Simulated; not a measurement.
# VK3O8C, a composed functional: a self-consistent calculation at fixed positions

Program: an electronic-structure code (development build), plane waves with its own PAW datasets. The cell is strained, with displaced atoms. It was generated, and needn't be a real material.

## Input

Lengths are in Å, energies in eV and positions fractional. Keys for the starting density, mixing and convergence are left out.

```yaml
crystal:
  lattice:
    - [4.57556686, 4.58859868, 0.04796221]
    - [4.4976401, -4.51316134, -0.06173246]
    - [3.07343598, -0.02999958, -4.66530574]
  atoms:
    - { symbol: V, position: [0.4127161, 0.41772779, 0.80440876] }
    - { symbol: K, position: [0.99852195, 0.01533381, 0.735908] }
    - { symbol: K, position: [0.77463293, 0.33914346, 0.1527322] }
    - { symbol: K, position: [0.34860972, 0.78463019, 0.13471749] }
    - { symbol: O, position: [0.31796384, 0.31455683, 0.13478727] }
    - { symbol: O, position: [0.66035698, 0.67146467, 0.72751037] }
    - { symbol: O, position: [0.64990803, 0.6833435, 0.32948468] }
    - { symbol: O, position: [0.91867145, 0.92730853, 0.30441146] }
    - { symbol: O, position: [0.44805506, 0.16491283, 0.69848854] }
    - { symbol: O, position: [0.16859079, 0.44675389, 0.70523272] }
    - { symbol: O, position: [0.64674607, 0.23704715, 0.73209777] }
    - { symbol: O, position: [0.24141724, 0.64538479, 0.71992336] }
    - { symbol: C, position: [0.74724607, 0.76875751, 0.45296824] }
kpoints:
  mp_grid: { grid: [3, 3, 4], shift: [0.5, 0.0, 0.5] }
magnetization:
  spin_polarized: false
scf:
  occupations: { method: fermi_dirac }
  lower_state_search: "off"
hamiltonian:
  pseudopotentials: { kind: paw }
  xc: { exchange: r2scan, correlation: pbe }
basis:
  ecutwfc: 500
```

## Result

- Free energy: -12347.2594 eV per cell, -949.7892 eV per atom (its zero depends on the PAW datasets)
- Energy extrapolated to zero smearing: -12347.2594 eV per cell
- Valence electrons: 92
- k-points at the start of the run: 18
- Spin: not polarised

Electrons near each atom are the smooth valence density's integral over a sphere (radii in Å: V 1.40, K 1.40, O 0.95, C 1.06). The spheres may overlap, only waves up to 11 Å⁻¹ are summed, and the values aren't ionic charges.

| Atom | Electrons |
|---|---|
| V 1 | 14.76 |
| K 2 | 7.83 |
| K 3 | 7.86 |
| K 4 | 7.88 |
| O 5 | 5.86 |
| O 6 | 6.03 |
| O 7 | 5.94 |
| O 8 | 6.03 |
| O 9 | 5.73 |
| O 10 | 5.85 |
| O 11 | 5.73 |
| O 12 | 5.85 |
| C 13 | 5.95 |

Long-wave Fourier components of the smooth valence density, as its integral over the cell times exp(-iG·r), in electrons:

| h k l | d, Å | Re | Im |
|---|---|---|---|
| 1 0 0 | 5.898 | -14.7 | -2.00 |
| 0 1 0 | 5.742 | -11.7 | -2.36 |
| 0 1 1 | 4.769 | 6.41 | -17.3 |
| 1 0 1 | 4.732 | 6.99 | -16.4 |
| 0 0 1 | 4.660 | 2.16 | 17.0 |
| 1 -1 0 | 4.549 | 18.0 | 3.26 |
| 1 1 1 | 4.330 | -11.7 | 2.22 |
| 1 1 0 | 3.784 | 11.2 | 11.6 |
| 1 -1 -1 | 3.295 | -5.15 | -4.72 |
| 1 -1 1 | 3.217 | -5.77 | 3.11 |
| 2 0 1 | 3.151 | 7.76 | 20.8 |
| 0 2 1 | 3.123 | 10.3 | 21.5 |
| 1 0 -1 | 3.087 | -14.3 | -0.42 |
| 0 1 -1 | 3.031 | -13.8 | 0.65 |

This state isn't known to be the ground state.
